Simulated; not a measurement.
# Nd2B4C4, PBE: a self-consistent calculation at fixed positions

Program: an electronic-structure code (development build), plane waves with its own PAW datasets. The cell is a known structure type with other elements put in, then strained and with its atoms displaced. It was generated, and needn't be a real material.

## Input

Lengths are in Å, energies in eV and positions fractional. Keys for the starting density, mixing and convergence are left out.

```yaml
crystal:
  lattice:
    - [5.391291, 0.11342, 0.052849]
    - [0.11342, 5.56621, -0.080811]
    - [0.034987, -0.053499, 3.671967]
  atoms:
    - { symbol: Nd, position: [0.998444, 0.001355, 0.992452] }
    - { symbol: Nd, position: [0.497695, 0.497483, 0.999956] }
    - { symbol: B, position: [0.371934, 0.868412, 0.495741] }
    - { symbol: B, position: [0.141338, 0.370739, 0.500008] }
    - { symbol: B, position: [0.639078, 0.138289, 0.491405] }
    - { symbol: B, position: [0.860276, 0.638058, 0.499673] }
    - { symbol: C, position: [0.157481, 0.658645, 0.496328] }
    - { symbol: C, position: [0.338029, 0.163622, 0.50676] }
    - { symbol: C, position: [0.842837, 0.336672, 0.503514] }
    - { symbol: C, position: [0.658778, 0.838066, 0.503338] }
kpoints:
  mp_grid: { grid: [4, 3, 5], shift: [0.0, 0.5, 0.5] }
magnetization:
  spin_polarized: false
scf:
  occupations: { method: fermi_dirac }
  lower_state_search: "off"
hamiltonian:
  pseudopotentials: { kind: paw }
  xc: pbe
basis:
  ecutwfc: 420
```

## Result

- Free energy: -16290.3944 eV per cell, -1629.0394 eV per atom (its zero depends on the PAW datasets)
- Energy extrapolated to zero smearing: -16289.8845 eV per cell
- Valence electrons: 56
- k-points at the start of the run: 31
- Spin: not polarised

Electrons near each atom are the smooth valence density's integral over a sphere (radii in Å: Nd 1.40, B 1.15, C 1.06). The spheres may overlap, only waves up to 11 Å⁻¹ are summed, and the values aren't ionic charges.

| Atom | Electrons |
|---|---|
| Nd 1 | 11.62 |
| Nd 2 | 11.63 |
| B 3 | 3.57 |
| B 4 | 3.72 |
| B 5 | 3.57 |
| B 6 | 3.66 |
| C 7 | 4.15 |
| C 8 | 4.22 |
| C 9 | 4.15 |
| C 10 | 4.27 |

Long-wave Fourier components of the smooth valence density, as its integral over the cell times exp(-iG·r), in electrons:

| h k l | d, Å | Re | Im |
|---|---|---|---|
| 0 1 0 | 5.561 | -0.09 | -0.32 |
| 1 0 0 | 5.387 | -0.05 | 0.00 |
| 1 1 0 | 3.953 | 10.6 | 0.39 |
| 1 -1 0 | 3.791 | 10.5 | 0.34 |
| 0 0 1 | 3.670 | -2.08 | 0.43 |
| 0 1 -1 | 3.106 | -0.05 | -0.47 |
| 1 0 1 | 3.062 | -0.02 | 0.24 |
| 0 1 1 | 3.022 | 0.17 | 0.21 |
| 1 0 -1 | 3.005 | 0.02 | -0.36 |
| 0 2 0 | 2.780 | 7.06 | 0.08 |
| 1 1 -1 | 2.698 | 15.7 | -0.01 |
| 2 0 0 | 2.693 | 6.88 | 0.25 |
| 1 -1 1 | 2.683 | 15.5 | 0.36 |
| 1 1 1 | 2.681 | 15.8 | 0.23 |

This state isn't known to be the ground state.
